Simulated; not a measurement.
# Ca2Sn2Si2O10, PBE: a self-consistent calculation at fixed positions

Program: an electronic-structure code (development build), plane waves with its own PAW datasets. The cell is strained, with displaced atoms. It was generated, and needn't be a real material.

## Input

Lengths are in Å, energies in eV and positions fractional. Keys for the starting density, mixing and convergence are left out.

```yaml
crystal:
  lattice:
    - [-7.097206, 0.000968, -0.003817]
    - [-1.310771, -4.377503, 3.049324]
    - [-1.311975, 4.399702, 3.081027]
  atoms:
    - { symbol: Ca, position: [0.767183, 0.86476, 0.161057] }
    - { symbol: Ca, position: [0.244461, 0.151847, 0.870463] }
    - { symbol: Sn, position: [0.493821, 0.48442, 0.488385] }
    - { symbol: Sn, position: [0.98867, 0.458945, 0.500505] }
    - { symbol: Si, position: [0.25307, 0.797194, 0.168062] }
    - { symbol: Si, position: [0.748865, 0.192519, 0.838195] }
    - { symbol: O, position: [0.254888, 0.436948, 0.590927] }
    - { symbol: O, position: [0.731605, 0.571105, 0.425284] }
    - { symbol: O, position: [0.076643, 0.103509, 0.251825] }
    - { symbol: O, position: [0.406709, 0.758778, 0.913037] }
    - { symbol: O, position: [0.953864, 0.884695, 0.752408] }
    - { symbol: O, position: [0.577356, 0.267683, 0.080961] }
    - { symbol: O, position: [0.621065, 0.229932, 0.636059] }
    - { symbol: O, position: [0.861164, 0.383754, 0.817948] }
    - { symbol: O, position: [0.39592, 0.813163, 0.371389] }
    - { symbol: O, position: [0.129732, 0.64494, 0.191844] }
kpoints:
  mp_grid: { grid: [3, 4, 4], shift: [0.0, 0.0, 0.0] }
magnetization:
  spin_polarized: false
scf:
  occupations: { method: fermi_dirac }
  lower_state_search: "off"
hamiltonian:
  pseudopotentials: { kind: paw }
  xc: pbe
basis:
  ecutwfc: 420
```

## Result

- Free energy: -22635.4876 eV per cell, -1414.7180 eV per atom (its zero depends on the PAW datasets)
- Energy extrapolated to zero smearing: -22635.4876 eV per cell
- Valence electrons: 116
- k-points at the start of the run: 26
- Spin: not polarised

Electrons near each atom are the smooth valence density's integral over a sphere (radii in Å: Ca 1.40, Sn 1.40, Si 1.40, O 0.95). The spheres may overlap, only waves up to 11 Å⁻¹ are summed, and the values aren't ionic charges.

| Atom | Electrons |
|---|---|
| Ca 1 | 8.43 |
| Ca 2 | 8.49 |
| Sn 3 | 13.51 |
| Sn 4 | 12.84 |
| Si 5 | 9.08 |
| Si 6 | 8.43 |
| O 7 | 5.89 |
| O 8 | 5.86 |
| O 9 | 5.90 |
| O 10 | 5.96 |
| O 11 | 5.69 |
| O 12 | 5.99 |
| O 13 | 5.93 |
| O 14 | 6.03 |
| O 15 | 5.82 |
| O 16 | 6.07 |

Long-wave Fourier components of the smooth valence density, as its integral over the cell times exp(-iG·r), in electrons:

| h k l | d, Å | Re | Im |
|---|---|---|---|
| 1 0 0 | 6.527 | -0.17 | -0.59 |
| 0 0 1 | 5.044 | -13.4 | -0.99 |
| 0 1 0 | 5.010 | -17.0 | -3.25 |
| 1 0 1 | 4.809 | 0.96 | -1.15 |
| 1 1 0 | 4.789 | 6.61 | -2.45 |
| 0 1 -1 | 4.388 | 12.8 | 4.28 |
| 1 1 -1 | 3.646 | 0.88 | 2.12 |
| 1 -1 1 | 3.638 | 1.81 | -4.36 |
| 1 0 -1 | 3.485 | 1.72 | -2.28 |
| 1 -1 0 | 3.470 | -0.82 | -2.03 |
| 1 1 1 | 3.322 | -0.15 | 2.41 |
| 2 0 0 | 3.263 | 4.91 | 0.87 |
| 2 0 1 | 3.259 | -26.4 | -0.90 |
| 2 1 0 | 3.256 | -24.7 | -1.61 |

This state isn't known to be the ground state.
